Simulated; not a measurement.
# Ho4Sn2Ge4, PBE: a self-consistent calculation at fixed positions

Program: an electronic-structure code (development build), plane waves with its own PAW datasets. The cell is a known structure type with other elements put in, then strained and with its atoms displaced. It was generated, and needn't be a real material.

## Input

Lengths are in Å, energies in eV and positions fractional. Keys for the starting density, mixing and convergence are left out.

```yaml
crystal:
  lattice:
    - [7.655752, -0.002177, -0.113039]
    - [-0.002177, 7.218062, -0.216367]
    - [-0.064807, -0.124047, 4.077458]
  atoms:
    - { symbol: Ho, position: [0.174011, 0.686121, 0.557474] }
    - { symbol: Ho, position: [0.312568, 0.231026, 0.463614] }
    - { symbol: Ho, position: [0.783175, 0.347701, 0.535542] }
    - { symbol: Ho, position: [0.686956, 0.820806, 0.558731] }
    - { symbol: Sn, position: [0.056465, 0.012222, 0.028116] }
    - { symbol: Sn, position: [0.504672, 0.491691, 0.083541] }
    - { symbol: Ge, position: [0.383868, 0.937956, 0.018055] }
    - { symbol: Ge, position: [0.165359, 0.359909, 0.989362] }
    - { symbol: Ge, position: [0.577591, 0.146671, 0.866019] }
    - { symbol: Ge, position: [0.878639, 0.598503, 0.945051] }
kpoints:
  mp_grid: { grid: [3, 3, 5], shift: [0.0, 0.5, 0.5] }
magnetization:
  spin_polarized: false
scf:
  occupations: { method: fermi_dirac }
  lower_state_search: "off"
hamiltonian:
  pseudopotentials: { kind: paw }
  xc: pbe
basis:
  ecutwfc: 420
```

## Result

- Free energy: -74498.5748 eV per cell, -7449.8575 eV per atom (its zero depends on the PAW datasets)
- Energy extrapolated to zero smearing: -74497.2918 eV per cell
- Valence electrons: 168
- k-points at the start of the run: 23
- Spin: not polarised

Electrons near each atom are the smooth valence density's integral over a sphere (radii in Å: Ho 1.40, Sn 1.40, Ge 1.40). The spheres may overlap, only waves up to 11 Å⁻¹ are summed, and the values aren't ionic charges.

| Atom | Electrons |
|---|---|
| Ho 1 | 18.95 |
| Ho 2 | 19.42 |
| Ho 3 | 19.17 |
| Ho 4 | 18.99 |
| Sn 5 | 12.37 |
| Sn 6 | 12.39 |
| Ge 7 | 13.24 |
| Ge 8 | 13.29 |
| Ge 9 | 13.37 |
| Ge 10 | 13.12 |

Long-wave Fourier components of the smooth valence density, as its integral over the cell times exp(-iG·r), in electrons:

| h k l | d, Å | Re | Im |
|---|---|---|---|
| 1 0 0 | 7.653 | -7.99 | -7.18 |
| 0 1 0 | 7.208 | -7.02 | -9.34 |
| 1 -1 0 | 5.252 | -4.97 | -17.7 |
| 1 1 0 | 5.242 | -21.1 | 3.03 |
| 0 0 1 | 4.071 | -2.47 | 16.3 |
| 2 0 0 | 3.826 | -25.7 | -10.2 |
| 1 0 -1 | 3.640 | 14.4 | -12.6 |
| 0 1 -1 | 3.640 | 12.4 | -5.44 |
| 0 2 0 | 3.604 | -15.1 | 8.77 |
| 1 0 1 | 3.549 | -13.0 | -7.71 |
| 0 1 1 | 3.456 | 0.77 | -2.83 |
| 2 -1 0 | 3.383 | -0.55 | -8.87 |
| 2 1 0 | 3.377 | 21.9 | -2.38 |
| 1 1 -1 | 3.321 | 9.07 | -2.99 |

This state isn't known to be the ground state.
